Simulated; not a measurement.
# V2F4, PBEsol +U: a self-consistent calculation at fixed positions

Program: an electronic-structure code (development build), plane waves with its own PAW datasets. The cell is a known structure type with other elements put in, at an estimated volume. It was generated, and needn't be a real material.

## Input

Lengths are in Å, energies in eV and positions fractional. Keys for the starting density, mixing and convergence are left out.

```yaml
crystal:
  lattice:
    - [4.98141549, 0.0, 0.0]
    - [0.0, 4.98141549, 0.0]
    - [0.0, 0.0, 3.27454183]
  atoms:
    - { symbol: V, position: [0.0, 0.0, 0.0], spin: 3.0 }
    - { symbol: V, position: [0.5, 0.5, 0.5], spin: 3.0 }
    - { symbol: F, position: [0.304, 0.304, 0.0] }
    - { symbol: F, position: [0.696, 0.696, 0.0] }
    - { symbol: F, position: [0.804, 0.196, 0.5] }
    - { symbol: F, position: [0.196, 0.804, 0.5] }
kpoints:
  mp_grid: { grid: [4, 4, 6], shift: [0.0, 0.0, 0.0] }
magnetization:
  spin_polarized: true
scf:
  occupations: { method: gaussian, width: 0.0808 }
hamiltonian:
  pseudopotentials: { kind: paw }
  xc: pbesol
  hubbard:
    projectors: all-electron-ortho-atomic
    sites: [{ species: V, l: d, u_eff: 2.94 }]
basis:
  ecutwfc: 420
```

## Result

- Free energy: -8973.6824 eV per cell, -1495.6137 eV per atom (its zero depends on the PAW datasets)
- Energy extrapolated to zero smearing: -8973.6824 eV per cell
- Valence electrons: 54
- k-points at the start of the run: 24
- Spin: collinear
- Total spin moment of the cell: about 6.0 μB

Electrons near each atom are the smooth valence density's integral over a sphere (radii in Å: V 1.40, F 0.96). The spheres may overlap, only waves up to 11 Å⁻¹ are summed, and the values aren't ionic charges. The spin moments are the program's own, from other spheres that don't overlap.

| Atom | Electrons | Spin moment, μB |
|---|---|---|
| V 1 | 11.99 | 2.31 |
| V 2 | 11.99 | 2.31 |
| F 3 | 6.72 | 0.01 |
| F 4 | 6.72 | 0.01 |
| F 5 | 6.72 | 0.01 |
| F 6 | 6.72 | 0.01 |

Long-wave Fourier components of the smooth valence density, as its integral over the cell times exp(-iG·r), in electrons:

| h k l | d, Å | Re | Im |
|---|---|---|---|
| 1 1 0 | 3.522 | 20.9 | 0.00 |
| 1 -1 0 | 3.522 | 20.9 | 0.00 |
| 0 1 1 | 2.736 | 8.74 | 0.00 |
| 0 1 -1 | 2.736 | 8.74 | 0.00 |
| 1 0 1 | 2.736 | 8.74 | 0.00 |
| 1 0 -1 | 2.736 | 8.74 | 0.00 |
| 0 2 0 | 2.491 | -0.55 | 0.00 |
| 2 0 0 | 2.491 | -0.55 | 0.00 |
| 1 1 1 | 2.398 | -16.8 | 0.00 |
| 1 1 -1 | 2.398 | -16.8 | 0.00 |
| 1 -1 1 | 2.398 | 16.8 | 0.00 |
| 1 -1 -1 | 2.398 | 16.8 | 0.00 |
| 1 2 0 | 2.228 | 10.5 | 0.00 |
| 1 -2 0 | 2.228 | -10.5 | 0.00 |

This state isn't known to be the ground state.
